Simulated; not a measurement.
# AgSc, PBE: a self-consistent calculation at fixed positions

Program: an electronic-structure code (development build), plane waves with its own PAW datasets. The cell is a known structure type with other elements put in, then strained and with its atoms displaced. It was generated, and needn't be a real material.

## Input

Lengths are in Å, energies in eV and positions fractional. Keys for the starting density, mixing and convergence are left out.

```yaml
crystal:
  lattice:
    - [2.94034, 0.03515, -0.036662]
    - [0.03515, 2.946679, 0.012186]
    - [-0.051506, 0.017121, 4.167205]
  atoms:
    - { symbol: Ag, position: [0.022775, 0.934178, 0.971954] }
    - { symbol: Sc, position: [0.427543, 0.406603, 0.511368] }
kpoints:
  mp_grid: { grid: [6, 6, 4], shift: [0.5, 0.5, 0.0] }
magnetization:
  spin_polarized: false
scf:
  occupations: { method: fermi_dirac }
  lower_state_search: "off"
hamiltonian:
  pseudopotentials: { kind: paw }
  xc: pbe
basis:
  ecutwfc: 420
```

## Result

- Free energy: -9726.3941 eV per cell, -4863.1970 eV per atom (its zero depends on the PAW datasets)
- Energy extrapolated to zero smearing: -9726.3580 eV per cell
- Valence electrons: 30
- k-points at the start of the run: 72
- Spin: not polarised

Electrons near each atom are the smooth valence density's integral over a sphere (radii in Å: Ag 1.40, Sc 1.40). The spheres may overlap, only waves up to 11 Å⁻¹ are summed, and the values aren't ionic charges.

| Atom | Electrons |
|---|---|
| Ag 1 | 18.27 |
| Sc 2 | 9.71 |

Long-wave Fourier components of the smooth valence density, as its integral over the cell times exp(-iG·r), in electrons:

| h k l | d, Å | Re | Im |
|---|---|---|---|
| 0 0 1 | 4.166 | 6.97 | 3.25 |
| 0 1 0 | 2.946 | 6.27 | 1.58 |
| 1 0 0 | 2.939 | 6.77 | -4.51 |
| 1 0 -1 | 2.430 | 14.4 | -0.70 |
| 0 1 1 | 2.415 | 13.1 | 8.30 |
| 0 1 -1 | 2.396 | 14.0 | 5.52 |
| 1 0 1 | 2.374 | 14.9 | 2.23 |
| 1 1 0 | 2.106 | 10.8 | 6.17 |
| 0 0 2 | 2.083 | 12.5 | 2.41 |
| 1 -1 0 | 2.056 | 11.6 | -5.12 |
| 1 1 -1 | 1.889 | 5.88 | -2.71 |
| 1 1 1 | 1.871 | 4.66 | 0.13 |
| 1 -1 -1 | 1.861 | 1.81 | -4.75 |
| 1 -1 1 | 1.827 | 3.17 | -1.97 |

This state isn't known to be the ground state.
